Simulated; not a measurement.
# Li2GeTeSe6, r2SCAN: a self-consistent calculation at fixed positions

Program: an electronic-structure code (development build), plane waves with its own PAW datasets. The cell is disordered. It was generated, and needn't be a real material.

## Input

Lengths are in Å, energies in eV and positions fractional. Keys for the starting density, mixing and convergence are left out.

```yaml
crystal:
  lattice:
    - [5.363426, 0.377399, -0.742526]
    - [0.936805, 6.550242, 0.478643]
    - [0.301634, -0.256987, 5.879576]
  atoms:
    - { symbol: Li, position: [0.524776, 0.612067, 0.862179] }
    - { symbol: Li, position: [0.058534, 0.548065, 0.007837] }
    - { symbol: Ge, position: [0.148788, 0.131007, 0.285454] }
    - { symbol: Te, position: [0.077586, 0.919641, 0.698958] }
    - { symbol: Se, position: [0.398944, 0.208583, 0.781562] }
    - { symbol: Se, position: [0.750503, 0.930857, 0.054169] }
    - { symbol: Se, position: [0.248575, 0.530775, 0.464657] }
    - { symbol: Se, position: [0.692526, 0.746827, 0.461938] }
    - { symbol: Se, position: [0.636641, 0.313821, 0.220245] }
    - { symbol: Se, position: [0.882135, 0.352518, 0.635674] }
kpoints:
  mp_grid: { grid: [4, 3, 3], shift: [0.0, 0.0, 0.5] }
magnetization:
  spin_polarized: false
scf:
  occupations: { method: fermi_dirac }
  lower_state_search: "off"
hamiltonian:
  pseudopotentials: { kind: paw }
  xc: r2scan
basis:
  ecutwfc: 500
```

## Result

- Free energy: -44575.2568 eV per cell, -4457.5257 eV per atom (its zero depends on the PAW datasets)
- Energy extrapolated to zero smearing: -44575.1749 eV per cell
- Valence electrons: 132
- k-points at the start of the run: 19
- Spin: not polarised

Electrons near each atom are the smooth valence density's integral over a sphere (radii in Å: Li 1.40, Ge 1.40, Te 1.40, Se 1.40). The spheres may overlap, only waves up to 11 Å⁻¹ are summed, and the values aren't ionic charges.

| Atom | Electrons |
|---|---|
| Li 1 | 2.60 |
| Li 2 | 2.50 |
| Ge 3 | 12.51 |
| Te 4 | 14.01 |
| Se 5 | 14.89 |
| Se 6 | 14.95 |
| Se 7 | 14.91 |
| Se 8 | 14.88 |
| Se 9 | 14.91 |
| Se 10 | 14.97 |

Long-wave Fourier components of the smooth valence density, as its integral over the cell times exp(-iG·r), in electrons:

| h k l | d, Å | Re | Im |
|---|---|---|---|
| 0 1 0 | 6.492 | 4.43 | -15.7 |
| 0 0 1 | 5.861 | -21.2 | 1.95 |
| 1 0 0 | 5.294 | 3.78 | 8.41 |
| 1 1 0 | 4.582 | -2.04 | 7.91 |
| 0 1 1 | 4.475 | 20.0 | -3.64 |
| 0 1 -1 | 4.236 | 21.2 | -8.81 |
| 1 0 -1 | 4.136 | -20.5 | 2.86 |
| 1 0 1 | 3.750 | 1.28 | 17.7 |
| 1 -1 0 | 3.748 | 17.7 | -2.19 |
| 1 1 -1 | 3.693 | -1.70 | 18.3 |
| 1 1 1 | 3.532 | 1.25 | 12.8 |
| 1 -1 -1 | 3.314 | -12.8 | -0.44 |
| 0 2 0 | 3.246 | -8.12 | 13.0 |
| 1 2 0 | 3.057 | -13.0 | -8.50 |

This state isn't known to be the ground state.
